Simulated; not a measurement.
# Sm2Co2AlC, PBE: a self-consistent calculation at fixed positions

Program: an electronic-structure code (development build), plane waves with its own PAW datasets. The cell is a known structure type with other elements put in, at an estimated volume. It was generated, and needn't be a real material.

## Input

Lengths are in Å, energies in eV and positions fractional. Keys for the starting density, mixing and convergence are left out.

```yaml
crystal:
  lattice:
    - [-2.033091, 3.018968, 4.341948]
    - [4.066181, 0.0, 0.0]
    - [2.033091, 3.018968, -4.341948]
  atoms:
    - { symbol: Sm, position: [0.19023, 0.69023, 0.80977], spin: 5.0 }
    - { symbol: Sm, position: [0.80977, 0.30977, 0.19023], spin: 5.0 }
    - { symbol: Co, position: [0.292, 0.0, 0.292], spin: 3.0 }
    - { symbol: Co, position: [0.708, 0.0, 0.708], spin: 3.0 }
    - { symbol: Al, position: [0.5, 0.5, 0.5], spin: 0.0 }
    - { symbol: C, position: [0.0, 0.0, 0.0], spin: 0.0 }
kpoints:
  mp_grid: { grid: [4, 5, 4], shift: [0.5, 0.0, 0.5] }
magnetization:
  spin_polarized: true
  magnetic_field: -37.25
scf:
  occupations: { method: fermi_dirac, width: 0.1297 }
hamiltonian:
  pseudopotentials: { kind: paw }
  xc: pbe
basis:
  ecutwfc: 420
```

## Result

- Free energy: -27531.8237 eV per cell, -4588.6373 eV per atom (its zero depends on the PAW datasets)
- Energy extrapolated to zero smearing: -27531.3863 eV per cell
- Valence electrons: 73
- k-points at the start of the run: 26
- Spin: collinear
- Total spin moment of the cell: about -11.2 μB

Electrons near each atom are the smooth valence density's integral over a sphere (radii in Å: Sm 1.40, Co 1.39, Al 1.40, C 1.06). The spheres may overlap, only waves up to 11 Å⁻¹ are summed, and the values aren't ionic charges. The spin moments are the program's own, from other spheres that don't overlap.

| Atom | Electrons | Spin moment, μB |
|---|---|---|
| Sm 1 | 13.80 | -5.40 |
| Sm 2 | 13.80 | -5.40 |
| Co 3 | 17.27 | 0.14 |
| Co 4 | 17.27 | 0.14 |
| Al 5 | 2.36 | 0.00 |
| C 6 | 4.02 | 0.02 |

Long-wave Fourier components of the smooth valence density, as its integral over the cell times exp(-iG·r), in electrons:

| h k l | d, Å | Re | Im |
|---|---|---|---|
| 0 0 1 | 4.957 | 2.79 | 0.00 |
| 1 0 0 | 4.957 | 2.79 | 0.00 |
| 1 0 -1 | 4.342 | 17.1 | 0.00 |
| 0 1 0 | 3.683 | 21.9 | 0.00 |
| 1 -1 -1 | 3.683 | 21.9 | 0.00 |
| 0 1 1 | 3.373 | -23.0 | 0.00 |
| 1 -1 0 | 3.373 | -23.0 | 0.00 |
| 1 0 1 | 3.019 | -1.38 | 0.00 |
| 0 1 -1 | 2.663 | 7.48 | 0.00 |
| 1 1 0 | 2.663 | 7.48 | 0.00 |
| 1 -1 -2 | 2.663 | 7.48 | 0.00 |
| 2 -1 -1 | 2.663 | 7.48 | 0.00 |
| 1 0 -2 | 2.610 | -17.9 | 0.00 |
| 2 0 -1 | 2.610 | -17.9 | 0.00 |

This state isn't known to be the ground state. An open f shell has many self-consistent states, and a run often ends in a higher one.
